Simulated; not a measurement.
# Na2Sc2O4, PBE: a self-consistent calculation at fixed positions

Program: an electronic-structure code (development build), plane waves with its own PAW datasets. The cell is strained, with displaced atoms. It was generated, and needn't be a real material.

## Input

Lengths are in Å, energies in eV and positions fractional. Keys for the starting density, mixing and convergence are left out.

```yaml
crystal:
  lattice:
    - [4.852806, 2.68565, -0.11844]
    - [-1.647868, 2.738072, 0.018266]
    - [1.500513, 0.86375, 5.347135]
  atoms:
    - { symbol: Na, position: [0.010099, 0.471481, 0.474597] }
    - { symbol: Na, position: [0.518548, 0.013657, 0.49288] }
    - { symbol: Sc, position: [0.001069, 0.029642, 0.030953] }
    - { symbol: Sc, position: [0.488552, 0.517019, 0.00049] }
    - { symbol: O, position: [0.233473, 0.48212, 0.798207] }
    - { symbol: O, position: [0.720398, 0.984167, 0.783032] }
    - { symbol: O, position: [0.256287, 0.02596, 0.217581] }
    - { symbol: O, position: [0.771263, 0.4286, 0.18598] }
kpoints:
  mp_grid: { grid: [4, 6, 4], shift: [0.5, 0.0, 0.5] }
magnetization:
  spin_polarized: false
scf:
  occupations: { method: fermi_dirac }
  lower_state_search: "off"
hamiltonian:
  pseudopotentials: { kind: paw }
  xc: pbe
basis:
  ecutwfc: 420
```

## Result

- Free energy: -9526.0571 eV per cell, -1190.7571 eV per atom (its zero depends on the PAW datasets)
- Energy extrapolated to zero smearing: -9526.0571 eV per cell
- Valence electrons: 64
- k-points at the start of the run: 48
- Spin: not polarised

Electrons near each atom are the smooth valence density's integral over a sphere (radii in Å: Na 1.40, Sc 1.40, O 0.95). The spheres may overlap, only waves up to 11 Å⁻¹ are summed, and the values aren't ionic charges.

| Atom | Electrons |
|---|---|
| Na 1 | 8.51 |
| Na 2 | 8.50 |
| Sc 3 | 10.32 |
| Sc 4 | 10.01 |
| O 5 | 5.69 |
| O 6 | 5.66 |
| O 7 | 5.75 |
| O 8 | 5.78 |

Long-wave Fourier components of the smooth valence density, as the integral over the cell of the density times exp(-iG·r), in electrons:

| h k l | d, Å | Re | Im |
|---|---|---|---|
| 0 0 1 | 5.383 | 7.96 | -3.04 |
| 1 0 0 | 5.309 | 0.14 | -0.38 |
| 1 0 1 | 4.479 | -0.37 | -3.90 |
| 1 0 -1 | 3.331 | 0.58 | 2.46 |
| 0 1 0 | 3.193 | 0.46 | -5.28 |
| 1 -1 0 | 2.784 | -3.33 | 4.57 |
| 0 1 1 | 2.759 | -4.21 | -0.55 |
| 1 0 2 | 2.739 | 1.60 | -0.67 |
| 0 1 -1 | 2.734 | 1.45 | 1.17 |
| 2 0 1 | 2.710 | -2.13 | 0.65 |
| 1 1 0 | 2.692 | -2.87 | -0.78 |
| 0 0 2 | 2.691 | 9.34 | -0.30 |
| 2 0 0 | 2.655 | 7.51 | -2.49 |
| 1 -1 1 | 2.629 | 7.67 | 1.67 |

This state isn't known to be the ground state.
